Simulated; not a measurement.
# Bi4O4Cl4, PBE: a self-consistent calculation at fixed positions

Program: an electronic-structure code (development build), plane waves with its own PAW datasets. The cell is a slab in vacuum. It was generated, and needn't be a real material.

## Input

Lengths are in Å, energies in eV and positions fractional. Keys for the starting density, mixing and convergence are left out.

```yaml
crystal:
  lattice:
    - [3.863983, 0.0, 0.0]
    - [0.0688, 7.317403, 0.0]
    - [0.0, 0.0, 20.595697]
  atoms:
    - { symbol: Bi, position: [0.491526, 0.144192, 0.046452] }
    - { symbol: Bi, position: [0.507603, 0.16913, 0.237973] }
    - { symbol: Bi, position: [0.9633, 0.842711, 0.1371] }
    - { symbol: Bi, position: [0.023927, 0.851717, 0.350154] }
    - { symbol: O, position: [0.933753, 0.966763, 0.03916] }
    - { symbol: O, position: [0.034991, 0.010628, 0.245779] }
    - { symbol: O, position: [0.512109, 0.986848, 0.138379] }
    - { symbol: O, position: [0.442305, 0.950412, 0.325067] }
    - { symbol: Cl, position: [0.455466, 0.652507, 0.040428] }
    - { symbol: Cl, position: [0.526432, 0.663808, 0.244147] }
    - { symbol: Cl, position: [0.081413, 0.354418, 0.144108] }
    - { symbol: Cl, position: [0.974234, 0.36784, 0.327964] }
kpoints:
  mp_grid: { grid: [5, 3, 1], shift: [0.0, 0.5, 0.0] }
magnetization:
  spin_polarized: false
scf:
  occupations: { method: fermi_dirac }
  lower_state_search: "off"
hamiltonian:
  pseudopotentials: { kind: paw }
  xc: pbe
basis:
  ecutwfc: 420
```

## Result

- Free energy: -56173.3099 eV per cell, -4681.1092 eV per atom (its zero depends on the PAW datasets)
- Energy extrapolated to zero smearing: -56173.3096 eV per cell
- Valence electrons: 112
- k-points at the start of the run: 8
- Spin: not polarised

Electrons near each atom are the smooth valence density's integral over a sphere (radii in Å: Bi 1.40, O 0.95, Cl 1.28). The spheres may overlap, only waves up to 11 Å⁻¹ are summed, and the values aren't ionic charges.

| Atom | Electrons |
|---|---|
| Bi 1 | 12.63 |
| Bi 2 | 12.60 |
| Bi 3 | 12.75 |
| Bi 4 | 12.91 |
| O 5 | 5.60 |
| O 6 | 5.63 |
| O 7 | 5.74 |
| O 8 | 5.77 |
| Cl 9 | 6.15 |
| Cl 10 | 6.17 |
| Cl 11 | 6.17 |
| Cl 12 | 6.15 |

Long-wave Fourier components of the smooth valence density, as the integral over the cell of the density times exp(-iG·r), in electrons:

| h k l | d, Å | Re | Im |
|---|---|---|---|
| 0 0 1 | 20.596 | 31.2 | -79.5 |
| 0 0 2 | 10.298 | -19.9 | -19.0 |
| 0 1 0 | 7.317 | 36.6 | 3.80 |
| 0 1 1 | 6.895 | 13.7 | -29.7 |
| 0 1 -1 | 6.895 | 8.15 | 21.1 |
| 0 0 3 | 6.865 | 15.7 | -8.24 |
| 0 1 2 | 5.965 | -9.22 | -5.67 |
| 0 1 -2 | 5.965 | -0.02 | 7.99 |
| 0 0 4 | 5.149 | -1.70 | -24.5 |
| 0 1 3 | 5.007 | 14.2 | -3.03 |
| 0 1 -3 | 5.007 | -2.92 | 7.09 |
| 0 1 4 | 4.211 | -0.63 | -25.0 |
| 0 1 -4 | 4.211 | -2.64 | -6.69 |
| 0 0 5 | 4.119 | -3.71 | -2.52 |

This state isn't known to be the ground state.
